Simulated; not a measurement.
# BrSmBi2O4, PBE: a self-consistent calculation at fixed positions

Program: an electronic-structure code (development build), plane waves with its own PAW datasets. The cell matches entry 1526512 of the Crystallography Open Database, at 1.044 times its volume per atom.

## Input

Lengths are in Å, energies in eV and positions fractional. Keys for the starting density, mixing and convergence are left out.

```yaml
crystal:
  lattice:
    - [3.965428, 0.0, 0.0]
    - [0.0, 3.965428, 0.0]
    - [0.0, 0.0, 9.328151]
  atoms:
    - { symbol: Br, position: [0.0, 0.0, 0.5] }
    - { symbol: Sm, position: [0.0, 0.0, 0.0] }
    - { symbol: Bi, position: [0.5, 0.5, 0.7256] }
    - { symbol: Bi, position: [0.5, 0.5, 0.2744] }
    - { symbol: O, position: [0.5, 0.0, 0.841] }
    - { symbol: O, position: [0.0, 0.5, 0.841] }
    - { symbol: O, position: [0.5, 0.0, 0.159] }
    - { symbol: O, position: [0.0, 0.5, 0.159] }
kpoints:
  mp_grid: { grid: [5, 5, 2], shift: [0.5, 0.5, 0.5] }
magnetization:
  spin_polarized: false
scf:
  occupations: { method: fermi_dirac }
  lower_state_search: "off"
hamiltonian:
  pseudopotentials: { kind: paw }
  xc: pbe
basis:
  ecutwfc: 420
```

## Result

- Free energy: -38091.2084 eV per cell, -4761.4011 eV per atom (its zero depends on the PAW datasets)
- Energy extrapolated to zero smearing: -38090.8490 eV per cell
- Valence electrons: 77
- k-points at the start of the run: 6
- Spin: not polarised

Electrons near each atom are the smooth valence density's integral over a sphere (radii in Å: Br 1.40, Sm 1.40, Bi 1.40, O 0.95). The spheres may overlap, only waves up to 11 Å⁻¹ are summed, and the values aren't ionic charges.

| Atom | Electrons |
|---|---|
| Br 1 | 6.06 |
| Sm 2 | 13.63 |
| Bi 3 | 12.68 |
| Bi 4 | 12.68 |
| O 5 | 5.66 |
| O 6 | 5.66 |
| O 7 | 5.66 |
| O 8 | 5.66 |

Long-wave Fourier components of the smooth valence density, as its integral over the cell times exp(-iG·r), in electrons:

| h k l | d, Å | Re | Im |
|---|---|---|---|
| 0 0 1 | 9.328 | 16.8 | 0.00 |
| 0 0 2 | 4.664 | -13.1 | 0.00 |
| 0 1 0 | 3.965 | -4.62 | 0.00 |
| 1 0 0 | 3.965 | -4.62 | 0.00 |
| 0 1 1 | 3.649 | 9.31 | 0.00 |
| 0 1 -1 | 3.649 | 9.31 | 0.00 |
| 1 0 1 | 3.649 | 9.31 | 0.00 |
| 1 0 -1 | 3.649 | 9.31 | 0.00 |
| 0 0 3 | 3.109 | -5.17 | 0.00 |
| 0 1 2 | 3.021 | 26.7 | 0.00 |
| 0 1 -2 | 3.021 | 26.7 | 0.00 |
| 1 0 2 | 3.021 | 26.7 | 0.00 |
| 1 0 -2 | 3.021 | 26.7 | 0.00 |
| 1 1 0 | 2.804 | 7.83 | 0.00 |

This state isn't known to be the ground state.
